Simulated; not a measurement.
# Ho2C4, PBE: a self-consistent calculation at fixed positions

Program: an electronic-structure code (development build), plane waves with its own PAW datasets. The cell is strained, with displaced atoms. It was generated, and needn't be a real material.

## Input

Lengths are in Å, energies in eV and positions fractional. Keys for the starting density, mixing and convergence are left out.

```yaml
crystal:
  lattice:
    - [-1.742863, 1.796849, 2.964717]
    - [3.489682, -0.050241, 0.032109]
    - [1.642382, 5.336308, -2.992114]
  atoms:
    - { symbol: Ho, position: [0.999604, 0.011377, 0.014019] }
    - { symbol: Ho, position: [0.470427, 0.019825, 0.502862] }
    - { symbol: C, position: [0.106537, 0.443273, 0.298572] }
    - { symbol: C, position: [0.586489, 0.385772, 0.781149] }
    - { symbol: C, position: [0.40962, 0.587141, 0.219763] }
    - { symbol: C, position: [0.889359, 0.597268, 0.689611] }
kpoints:
  mp_grid: { grid: [5, 6, 3], shift: [0.0, 0.0, 0.0] }
magnetization:
  spin_polarized: false
scf:
  occupations: { method: gaussian, width: 0.0111 }
  lower_state_search: "off"
hamiltonian:
  pseudopotentials: { kind: paw }
  xc: pbe
basis:
  ecutwfc: 420
```

## Result

- Free energy: -23635.8690 eV per cell, -3939.3115 eV per atom (its zero depends on the PAW datasets)
- Energy extrapolated to zero smearing: -23635.8662 eV per cell
- Valence electrons: 58
- k-points at the start of the run: 46
- Spin: not polarised

Electrons near each atom are the smooth valence density's integral over a sphere (radii in Å: Ho 1.40, C 1.06). The spheres may overlap, only waves up to 11 Å⁻¹ are summed, and the values aren't ionic charges.

| Atom | Electrons |
|---|---|
| Ho 1 | 19.09 |
| Ho 2 | 19.23 |
| C 3 | 4.65 |
| C 4 | 4.58 |
| C 5 | 4.67 |
| C 6 | 4.58 |

Long-wave Fourier components of the smooth valence density, as the integral over the cell of the density times exp(-iG·r), in electrons:

| h k l | d, Å | Re | Im |
|---|---|---|---|
| 0 0 1 | 6.143 | -1.12 | -1.39 |
| 1 0 0 | 3.466 | -0.15 | -2.72 |
| 0 0 2 | 3.072 | 19.0 | -3.19 |
| 1 0 1 | 3.052 | 19.8 | 0.88 |
| 1 -1 0 | 3.048 | 0.54 | -3.63 |
| 0 1 0 | 3.036 | 19.1 | -2.48 |
| 0 1 1 | 3.009 | 1.38 | 0.04 |
| 1 -1 -1 | 2.989 | 18.7 | 6.51 |
| 1 0 -1 | 2.987 | 29.7 | 3.95 |
| 1 -1 1 | 2.530 | 31.3 | 3.68 |
| 0 1 -1 | 2.504 | 0.04 | 0.67 |
| 0 1 2 | 2.459 | 30.2 | -4.60 |
| 1 -1 -2 | 2.431 | 1.04 | -0.66 |
| 1 0 2 | 2.328 | 1.31 | -3.61 |

This state isn't known to be the ground state. Spin polarisation was switched off, and a magnetic state may lie much lower.
